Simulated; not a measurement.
# Sn7S2, LDA: a self-consistent calculation at fixed positions

Program: an electronic-structure code (development build), plane waves with its own PAW datasets. The system is an isolated atom, molecule or cluster in a periodic box.

## Input

Lengths are in Å, energies in eV and positions fractional. Keys for the starting density, mixing and convergence are left out.

```yaml
crystal:
  lattice:
    - [17.267519, 0.0, 0.0]
    - [0.0, 17.321296, 0.0]
    - [0.0, 0.0, 16.357082]
  atoms:
    - { symbol: Sn, position: [0.545666264, 0.669918513, 0.55003791] }
    - { symbol: Sn, position: [0.668890532, 0.534512373, 0.566967955] }
    - { symbol: Sn, position: [0.37826517, 0.635668416, 0.481184231] }
    - { symbol: S, position: [0.449885409, 0.472666303, 0.650460944] }
    - { symbol: S, position: [0.547877571, 0.527506858, 0.349539056] }
    - { symbol: Sn, position: [0.498927357, 0.498989356, 0.499269228] }
    - { symbol: Sn, position: [0.620545477, 0.362986308, 0.516892631] }
    - { symbol: Sn, position: [0.331109468, 0.465662959, 0.430087658] }
    - { symbol: Sn, position: [0.453098264, 0.330081487, 0.447930493] }
kpoints:
  mp_grid: { grid: [1, 1, 1], shift: [0.0, 0.0, 0.0] }
magnetization:
  spin_polarized: false
scf:
  occupations: { method: fermi_dirac, width: 0.0132 }
  lower_state_search: "off"
hamiltonian:
  pseudopotentials: { kind: paw }
  xc: lda
basis:
  ecutwfc: 420
```

## Result

- Free energy: -42884.2914 eV per cell, -4764.9213 eV per atom (its zero depends on the PAW datasets)
- Energy extrapolated to zero smearing: -42884.2655 eV per cell
- Valence electrons: 110
- k-points at the start of the run: 1
- Spin: not polarised

Electrons near each atom are the smooth valence density's integral over a sphere (radii in Å: Sn 1.40, S 1.32). The spheres may overlap, only waves up to 11 Å⁻¹ are summed, and the values aren't ionic charges.

| Atom | Electrons |
|---|---|
| Sn 1 | 12.05 |
| Sn 2 | 12.04 |
| Sn 3 | 12.05 |
| S 4 | 4.96 |
| S 5 | 4.96 |
| Sn 6 | 12.18 |
| Sn 7 | 12.05 |
| Sn 8 | 12.05 |
| Sn 9 | 12.05 |

Long-wave Fourier components of the smooth valence density, as its integral over the cell times exp(-iG·r), in electrons:

| h k l | d, Å | Re | Im |
|---|---|---|---|
| 0 1 0 | 17.321 | -83.3 | -0.14 |
| 1 0 0 | 17.267 | -84.5 | -0.35 |
| 0 0 1 | 16.357 | -98.3 | -0.62 |
| 1 1 0 | 12.229 | 63.9 | 0.48 |
| 1 -1 0 | 12.229 | 60.7 | 0.18 |
| 0 1 1 | 11.893 | 67.6 | 0.56 |
| 0 1 -1 | 11.893 | 79.2 | -0.38 |
| 1 0 1 | 11.875 | 63.9 | 0.63 |
| 1 0 -1 | 11.875 | 86.4 | -0.26 |
| 1 1 1 | 9.794 | -43.2 | -0.60 |
| 1 1 -1 | 9.794 | -70.9 | 0.02 |
| 1 -1 1 | 9.794 | -48.0 | -0.41 |
| 1 -1 -1 | 9.794 | -56.0 | 0.27 |
| 0 2 0 | 8.661 | 29.5 | 0.10 |

This state isn't known to be the ground state.
